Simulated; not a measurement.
# NaFeZr2F11, PBE: a self-consistent calculation at fixed positions

Program: an electronic-structure code (development build), plane waves with its own PAW datasets. The cell is strained, with displaced atoms. It was generated, and needn't be a real material.

## Input

Lengths are in Å, energies in eV and positions fractional. Keys for the starting density, mixing and convergence are left out.

```yaml
crystal:
  lattice:
    - [4.461562, 3.323516, -0.036389]
    - [4.495639, -3.369395, -0.003871]
    - [3.415834, 0.016256, -7.000738]
  atoms:
    - { symbol: Na, position: [0.010254, 0.004767, 0.006204] }
    - { symbol: Fe, position: [0.035499, 0.98055, 0.51878] }
    - { symbol: Zr, position: [0.49198, 0.497475, 0.764861] }
    - { symbol: Zr, position: [0.512654, 0.475017, 0.235497] }
    - { symbol: F, position: [0.550236, 0.465458, 0.471758] }
    - { symbol: F, position: [0.337231, 0.666754, 0.985276] }
    - { symbol: F, position: [0.661739, 0.327512, 0.005894] }
    - { symbol: F, position: [0.25499, 0.225665, 0.359502] }
    - { symbol: F, position: [0.749223, 0.714535, 0.679386] }
    - { symbol: F, position: [0.279559, 0.252249, 0.880028] }
    - { symbol: F, position: [0.761485, 0.724377, 0.102481] }
    - { symbol: F, position: [0.228172, 0.821966, 0.670946] }
    - { symbol: F, position: [0.204184, 0.768283, 0.294354] }
    - { symbol: F, position: [0.806922, 0.187769, 0.325922] }
    - { symbol: F, position: [0.797477, 0.209314, 0.706397] }
kpoints:
  mp_grid: { grid: [4, 4, 3], shift: [0.0, 0.0, 0.5] }
magnetization:
  spin_polarized: false
scf:
  occupations: { method: fermi_dirac }
  lower_state_search: "off"
hamiltonian:
  pseudopotentials: { kind: paw }
  xc: pbe
basis:
  ecutwfc: 420
```

## Result

- Free energy: -23241.4958 eV per cell, -1549.4331 eV per atom (its zero depends on the PAW datasets)
- Energy extrapolated to zero smearing: -23241.4445 eV per cell
- Valence electrons: 126
- k-points at the start of the run: 26
- Spin: not polarised

Electrons near each atom are the smooth valence density's integral over a sphere (radii in Å: Na 1.40, Fe 1.40, Zr 1.40, F 0.96). The spheres may overlap, only waves up to 11 Å⁻¹ are summed, and the values aren't ionic charges.

| Atom | Electrons |
|---|---|
| Na 1 | 8.50 |
| Fe 2 | 16.08 |
| Zr 3 | 10.71 |
| Zr 4 | 10.56 |
| F 5 | 6.81 |
| F 6 | 6.78 |
| F 7 | 6.79 |
| F 8 | 6.76 |
| F 9 | 6.76 |
| F 10 | 6.81 |
| F 11 | 6.73 |
| F 12 | 6.83 |
| F 13 | 6.71 |
| F 14 | 6.73 |
| F 15 | 6.73 |

Long-wave Fourier components of the smooth valence density, as its integral over the cell times exp(-iG·r), in electrons:

| h k l | d, Å | Re | Im |
|---|---|---|---|
| 0 0 1 | 6.985 | -4.49 | 1.90 |
| 0 1 0 | 5.176 | -2.36 | -1.69 |
| 1 0 0 | 5.108 | -3.14 | -1.44 |
| 0 1 1 | 4.853 | -14.2 | 2.70 |
| 1 0 1 | 4.843 | -11.6 | 2.67 |
| 1 1 1 | 4.431 | -7.01 | 2.85 |
| 1 1 0 | 4.016 | 53.4 | -3.64 |
| 0 1 -1 | 3.696 | -7.60 | -0.73 |
| 1 0 -1 | 3.651 | -8.41 | 2.53 |
| 1 1 2 | 3.516 | 4.57 | -3.84 |
| 0 0 2 | 3.493 | 3.35 | 0.72 |
| 1 0 2 | 3.373 | 33.7 | -9.06 |
| 0 1 2 | 3.360 | 39.6 | -3.82 |
| 1 -1 0 | 3.346 | 33.5 | -11.5 |

This state isn't known to be the ground state.
